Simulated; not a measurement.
# Ir4Lu4Si4, r2SCAN: a self-consistent calculation at fixed positions

Program: an electronic-structure code (development build), plane waves with its own PAW datasets. The cell is strained, with displaced atoms. It was generated, and needn't be a real material.

## Input

Lengths are in Å, energies in eV and positions fractional. Keys for the starting density, mixing and convergence are left out.

```yaml
crystal:
  lattice:
    - [6.678355, 0.151673, 0.004373]
    - [0.094316, 4.143494, 0.017638]
    - [0.004891, 0.031722, 7.434167]
  atoms:
    - { symbol: Ir, position: [0.358114, 0.309517, 0.448692] }
    - { symbol: Ir, position: [0.135288, 0.751965, 0.923928] }
    - { symbol: Ir, position: [0.867998, 0.261228, 0.064979] }
    - { symbol: Ir, position: [0.660444, 0.757479, 0.581588] }
    - { symbol: Lu, position: [0.032696, 0.283757, 0.692925] }
    - { symbol: Lu, position: [0.516224, 0.73943, 0.189759] }
    - { symbol: Lu, position: [0.502331, 0.271026, 0.823127] }
    - { symbol: Lu, position: [0.018216, 0.782083, 0.341599] }
    - { symbol: Si, position: [0.192478, 0.170242, 0.096602] }
    - { symbol: Si, position: [0.270838, 0.737006, 0.624745] }
    - { symbol: Si, position: [0.668475, 0.236665, 0.365568] }
    - { symbol: Si, position: [0.779265, 0.752853, 0.815594] }
kpoints:
  mp_grid: { grid: [3, 4, 3], shift: [0.0, 0.5, 0.0] }
magnetization:
  spin_polarized: false
scf:
  occupations: { method: fermi_dirac }
  lower_state_search: "off"
hamiltonian:
  pseudopotentials: { kind: paw }
  xc: r2scan
basis:
  ecutwfc: 500
```

## Result

- Free energy: -109334.2434 eV per cell, -9111.1870 eV per atom (its zero depends on the PAW datasets)
- Energy extrapolated to zero smearing: -109334.1776 eV per cell
- Valence electrons: 184
- k-points at the start of the run: 18
- Spin: not polarised

Electrons near each atom are the smooth valence density's integral over a sphere (radii in Å: Ir 1.40, Lu 1.40, Si 1.40). The spheres may overlap, only waves up to 11 Å⁻¹ are summed, and the values aren't ionic charges.

| Atom | Electrons |
|---|---|
| Ir 1 | 16.39 |
| Ir 2 | 16.36 |
| Ir 3 | 16.16 |
| Ir 4 | 16.55 |
| Lu 5 | 23.24 |
| Lu 6 | 23.02 |
| Lu 7 | 23.03 |
| Lu 8 | 22.98 |
| Si 9 | 4.17 |
| Si 10 | 4.09 |
| Si 11 | 4.02 |
| Si 12 | 4.84 |

Long-wave Fourier components of the smooth valence density, as its integral over the cell times exp(-iG·r), in electrons:

| h k l | d, Å | Re | Im |
|---|---|---|---|
| 0 0 1 | 7.434 | -2.61 | 6.19 |
| 1 0 0 | 6.673 | 1.91 | -4.00 |
| 1 0 1 | 4.968 | 0.61 | 5.99 |
| 1 0 -1 | 4.963 | -5.86 | 0.70 |
| 0 1 0 | 4.140 | -7.98 | 1.34 |
| 0 0 2 | 3.717 | -18.1 | 4.49 |
| 0 1 1 | 3.630 | 44.7 | -12.5 |
| 0 1 -1 | 3.604 | -41.8 | 0.83 |
| 1 1 0 | 3.592 | 1.60 | 4.00 |
| 1 -1 0 | 3.449 | 9.77 | 1.66 |
| 2 0 0 | 3.337 | 56.3 | -16.1 |
| 1 0 2 | 3.249 | 25.3 | 2.57 |
| 1 0 -2 | 3.246 | -17.0 | -3.92 |
| 1 1 1 | 3.244 | 21.0 | -20.1 |

This state isn't known to be the ground state.
